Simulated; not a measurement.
# Sn2Zr2F12, PBE: a self-consistent calculation at fixed positions

Program: an electronic-structure code (development build), plane waves with its own PAW datasets. The cell is strained, with displaced atoms. It was generated, and needn't be a real material.

## Input

Lengths are in Å, energies in eV and positions fractional. Keys for the starting density, mixing and convergence are left out.

```yaml
crystal:
  lattice:
    - [6.521065, -0.000236, -0.017177]
    - [-0.000188, 5.220185, 0.002091]
    - [-2.848014, 0.002642, 6.314289]
  atoms:
    - { symbol: Sn, position: [0.753468, 0.04117, 0.247523] }
    - { symbol: Sn, position: [0.25686, 0.968372, 0.750075] }
    - { symbol: Zr, position: [0.748223, 0.485728, 0.749079] }
    - { symbol: Zr, position: [0.24661, 0.52465, 0.245443] }
    - { symbol: F, position: [0.679598, 0.201574, 0.930068] }
    - { symbol: F, position: [0.825637, 0.206529, 0.586421] }
    - { symbol: F, position: [0.322628, 0.801362, 0.082292] }
    - { symbol: F, position: [0.190811, 0.803253, 0.422992] }
    - { symbol: F, position: [0.916984, 0.687747, 0.028682] }
    - { symbol: F, position: [0.581469, 0.674794, 0.466417] }
    - { symbol: F, position: [0.084416, 0.309679, 0.965777] }
    - { symbol: F, position: [0.427329, 0.324313, 0.530425] }
    - { symbol: F, position: [0.507598, 0.684492, 0.805424] }
    - { symbol: F, position: [0.995723, 0.678653, 0.701569] }
    - { symbol: F, position: [0.493043, 0.315784, 0.189556] }
    - { symbol: F, position: [0.012455, 0.323831, 0.304193] }
kpoints:
  mp_grid: { grid: [3, 4, 3], shift: [0.0, 0.0, 0.5] }
magnetization:
  spin_polarized: false
scf:
  occupations: { method: fermi_dirac, width: 0.1078 }
  lower_state_search: "off"
hamiltonian:
  pseudopotentials: { kind: paw }
  xc: pbe
basis:
  ecutwfc: 420
```

## Result

- Free energy: -30133.4205 eV per cell, -1883.3388 eV per atom (its zero depends on the PAW datasets)
- Energy extrapolated to zero smearing: -30133.4205 eV per cell
- Valence electrons: 136
- k-points at the start of the run: 19
- Spin: not polarised

Electrons near each atom are the smooth valence density's integral over a sphere (radii in Å: Sn 1.40, Zr 1.40, F 0.96). The spheres may overlap, only waves up to 11 Å⁻¹ are summed, and the values aren't ionic charges.

| Atom | Electrons |
|---|---|
| Sn 1 | 12.08 |
| Sn 2 | 12.04 |
| Zr 3 | 10.36 |
| Zr 4 | 10.34 |
| F 5 | 6.74 |
| F 6 | 6.74 |
| F 7 | 6.75 |
| F 8 | 6.75 |
| F 9 | 6.76 |
| F 10 | 6.77 |
| F 11 | 6.75 |
| F 12 | 6.77 |
| F 13 | 6.77 |
| F 14 | 6.76 |
| F 15 | 6.75 |
| F 16 | 6.77 |

Long-wave Fourier components of the smooth valence density, as its integral over the cell times exp(-iG·r), in electrons:

| h k l | d, Å | Re | Im |
|---|---|---|---|
| 0 0 1 | 6.307 | 1.14 | 0.14 |
| 1 0 0 | 5.937 | -0.73 | -0.26 |
| 1 0 -1 | 5.641 | 9.46 | 0.33 |
| 0 1 0 | 5.220 | -9.71 | -0.26 |
| 0 1 1 | 4.023 | -6.78 | -0.45 |
| 0 1 -1 | 4.020 | 8.86 | -0.10 |
| 1 1 0 | 3.921 | 15.2 | -1.25 |
| 1 -1 0 | 3.920 | -15.2 | -0.17 |
| 1 -1 -1 | 3.832 | -36.6 | -0.50 |
| 1 1 -1 | 3.831 | -37.9 | 2.67 |
| 1 0 1 | 3.637 | -0.69 | 0.36 |
| 1 0 -2 | 3.435 | -1.77 | 0.01 |
| 2 0 -1 | 3.254 | 0.33 | -0.88 |
| 0 0 2 | 3.153 | -13.3 | -0.89 |

This state isn't known to be the ground state.
